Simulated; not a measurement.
# NdBi2O4Br, a composed functional: a self-consistent calculation at fixed positions

Program: an electronic-structure code (development build), plane waves with its own PAW datasets. The cell is disordered. It was generated, and needn't be a real material.

## Input

Lengths are in Å, energies in eV and positions fractional. Keys for the starting density, mixing and convergence are left out.

```yaml
crystal:
  lattice:
    - [5.413111, -0.727693, 0.301515]
    - [-0.505494, 4.926084, 0.049121]
    - [-0.931669, 0.166636, 6.033741]
  atoms:
    - { symbol: Nd, position: [0.374357, 0.79778, 0.587632] }
    - { symbol: Bi, position: [0.626812, 0.383007, 0.301804] }
    - { symbol: Bi, position: [0.231534, 0.236085, 0.931674] }
    - { symbol: O, position: [0.775806, 0.043535, 0.899635] }
    - { symbol: O, position: [0.889959, 0.307865, 0.643431] }
    - { symbol: O, position: [0.079775, 0.469959, 0.245629] }
    - { symbol: O, position: [0.29169, 0.758397, 0.064257] }
    - { symbol: Br, position: [0.872062, 0.606622, 0.917851] }
kpoints:
  mp_grid: { grid: [4, 4, 3], shift: [0.0, 0.0, 0.5] }
magnetization:
  spin_polarized: false
scf:
  occupations: { method: fermi_dirac, width: 0.0361 }
  lower_state_search: "off"
hamiltonian:
  pseudopotentials: { kind: paw }
  xc: { exchange: pbe, correlation: lda }
basis:
  ecutwfc: 420
```

## Result

- Free energy: -37500.6131 eV per cell, -4687.5766 eV per atom (its zero depends on the PAW datasets)
- Energy extrapolated to zero smearing: -37500.5533 eV per cell
- Valence electrons: 75
- k-points at the start of the run: 26
- Spin: not polarised

Electrons near each atom are the smooth valence density's integral over a sphere (radii in Å: Nd 1.40, Bi 1.40, O 0.95, Br 1.40). The spheres may overlap, only waves up to 11 Å⁻¹ are summed, and the values aren't ionic charges.

| Atom | Electrons |
|---|---|
| Nd 1 | 11.42 |
| Bi 2 | 12.76 |
| Bi 3 | 12.68 |
| O 4 | 5.42 |
| O 5 | 5.45 |
| O 6 | 5.46 |
| O 7 | 5.46 |
| Br 8 | 6.09 |

Long-wave Fourier components of the smooth valence density, as its integral over the cell times exp(-iG·r), in electrons:

| h k l | d, Å | Re | Im |
|---|---|---|---|
| 0 0 1 | 6.074 | 9.09 | 1.78 |
| 1 0 0 | 5.298 | -2.20 | -5.84 |
| 0 1 0 | 4.814 | -10.1 | -8.37 |
| 1 0 -1 | 4.185 | 5.43 | -11.3 |
| 1 -1 0 | 4.055 | -11.7 | 2.09 |
| 0 1 1 | 3.829 | 1.46 | 8.36 |
| 1 0 1 | 3.825 | 10.2 | -1.10 |
| 0 1 -1 | 3.719 | 5.55 | -17.7 |
| 1 -1 -1 | 3.530 | 21.5 | -1.39 |
| 1 -1 1 | 3.234 | 1.10 | 2.19 |
| 1 1 0 | 3.215 | 3.76 | -9.21 |
| 0 0 2 | 3.037 | 2.22 | 3.74 |
| 1 1 -1 | 2.883 | -14.5 | 13.0 |
| 1 1 1 | 2.802 | -4.31 | 2.49 |

This state isn't known to be the ground state.
